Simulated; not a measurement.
# NRu, HSE06: a self-consistent calculation at fixed positions

Program: an electronic-structure code (development build), plane waves with its own PAW datasets. The cell is a known structure type with other elements put in, at an estimated volume. It was generated, and needn't be a real material.

## Input

Lengths are in Å, energies in eV and positions fractional. Keys for the starting density, mixing and convergence are left out.

```yaml
crystal:
  lattice:
    - [0.0, 2.132473, 2.132473]
    - [2.132473, 0.0, 2.132473]
    - [2.132473, 2.132473, 0.0]
  atoms:
    - { symbol: "N", position: [0.5, 0.5, 0.5] }
    - { symbol: Ru, position: [0.0, 0.0, 0.0], spin: 2.0 }
kpoints:
  mp_grid: { grid: [7, 7, 7], shift: [0, 0, 0] }
magnetization:
  spin_polarized: true
scf:
  occupations: { method: fermi_dirac }
hamiltonian:
  pseudopotentials: { kind: paw }
  xc: hse06
basis:
  ecutwfc: 420
```

## Result

- Free energy: -6262.5201 eV per cell, -3131.2600 eV per atom (its zero depends on the PAW datasets)
- Energy extrapolated to zero smearing: -6262.5067 eV per cell
- Valence electrons: 21
- k-points at the start of the run: 20
- Spin: collinear
- Total spin moment of the cell: about 1.1 μB

Electrons near each atom are the smooth valence density's integral over a sphere (radii in Å: N 1.02, Ru 1.40). The spheres may overlap, only waves up to 11 Å⁻¹ are summed, and the values aren't ionic charges. The spin moments are the program's own, from other spheres that don't overlap.

| Atom | Electrons | Spin moment, μB |
|---|---|---|
| N 1 | 5.02 | 0.21 |
| Ru 2 | 15.50 | 0.77 |

Long-wave Fourier components of the smooth valence density, as its integral over the cell times exp(-iG·r), in electrons:

| h k l | d, Å | Re | Im |
|---|---|---|---|
| 0 0 1 | 2.462 | 5.05 | 0.00 |
| 0 1 0 | 2.462 | 5.05 | 0.00 |
| 1 0 0 | 2.462 | 5.05 | 0.00 |
| 1 1 1 | 2.462 | 5.05 | 0.00 |
| 0 1 1 | 2.132 | 8.65 | 0.00 |
| 1 0 1 | 2.132 | 8.65 | 0.00 |
| 1 1 0 | 2.132 | 8.65 | 0.00 |
| 0 1 -1 | 1.508 | 4.22 | 0.00 |
| 1 0 -1 | 1.508 | 4.22 | 0.00 |
| 1 1 2 | 1.508 | 4.22 | 0.00 |
| 1 2 1 | 1.508 | 4.22 | 0.00 |
| 1 -1 0 | 1.508 | 4.22 | 0.00 |
| 2 1 1 | 1.508 | 4.22 | 0.00 |
| 0 1 2 | 1.286 | 1.26 | 0.00 |

This state isn't known to be the ground state.
